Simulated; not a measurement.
# Ga3Mg3La3Zn, PBE: a self-consistent calculation at fixed positions

Program: an electronic-structure code (development build), plane waves with its own PAW datasets. The cell is a crystal's, with a point defect. It was generated, and needn't be a real material.

## Input

Lengths are in Å, energies in eV and positions fractional. Keys for the starting density, mixing and convergence are left out.

```yaml
crystal:
  lattice:
    - [7.765582, -0.014647, 0.055439]
    - [-3.895476, 6.82342, -0.016144]
    - [0.033517, 0.008081, 4.705587]
  atoms:
    - { symbol: Ga, position: [0.332983, 0.665669, 0.513611] }
    - { symbol: Ga, position: [0.670275, 0.334787, 0.512358] }
    - { symbol: Ga, position: [0.996133, 0.99778, 0.008616] }
    - { symbol: Mg, position: [0.235129, 0.999455, 0.502773] }
    - { symbol: Mg, position: [0.759922, 0.759917, 0.510369] }
    - { symbol: Mg, position: [0.992554, 0.238725, 0.498042] }
    - { symbol: La, position: [0.589828, 0.012281, 0.991909] }
    - { symbol: La, position: [0.419308, 0.43121, 0.001688] }
    - { symbol: La, position: [0.004743, 0.58232, 0.015126] }
    - { symbol: Zn, position: [0.737729, 0.767431, 0.059298] }
kpoints:
  mp_grid: { grid: [3, 3, 4], shift: [0.0, 0.5, 0.0] }
magnetization:
  spin_polarized: false
scf:
  occupations: { method: fermi_dirac }
  lower_state_search: "off"
hamiltonian:
  pseudopotentials: { kind: paw }
  xc: pbe
basis:
  ecutwfc: 420
```

## Result

- Free energy: -39190.2501 eV per cell, -3919.0250 eV per atom (its zero depends on the PAW datasets)
- Energy extrapolated to zero smearing: -39190.1395 eV per cell
- Valence electrons: 114
- k-points at the start of the run: 19
- Spin: not polarised

Electrons near each atom are the smooth valence density's integral over a sphere (radii in Å: Ga 1.40, Mg 1.40, La 1.40, Zn 1.40). The spheres may overlap, only waves up to 11 Å⁻¹ are summed, and the values aren't ionic charges.

| Atom | Electrons |
|---|---|
| Ga 1 | 11.91 |
| Ga 2 | 11.91 |
| Ga 3 | 12.48 |
| Mg 4 | 8.85 |
| Mg 5 | 9.25 |
| Mg 6 | 8.86 |
| La 7 | 8.23 |
| La 8 | 8.27 |
| La 9 | 8.18 |
| Zn 10 | 12.28 |

Long-wave Fourier components of the smooth valence density, as its integral over the cell times exp(-iG·r), in electrons:

| h k l | d, Å | Re | Im |
|---|---|---|---|
| 0 1 0 | 6.816 | 4.48 | 11.3 |
| 1 -1 0 | 6.758 | 14.2 | 2.98 |
| 1 0 0 | 6.736 | 3.55 | 12.1 |
| 0 0 1 | 4.705 | -5.72 | -2.35 |
| 1 -2 0 | 3.928 | 19.6 | -15.1 |
| 1 1 0 | 3.915 | 9.20 | -3.20 |
| 1 0 1 | 3.883 | 9.39 | 6.88 |
| 2 -1 0 | 3.882 | 14.0 | 12.8 |
| 1 -1 1 | 3.881 | 16.8 | -2.07 |
| 0 1 1 | 3.878 | 11.4 | 8.18 |
| 0 1 -1 | 3.866 | 5.22 | 9.77 |
| 1 -1 -1 | 3.842 | 15.9 | 6.26 |
| 1 0 -1 | 3.832 | 3.39 | 10.6 |
| 0 2 0 | 3.408 | -5.63 | 0.88 |

This state isn't known to be the ground state.
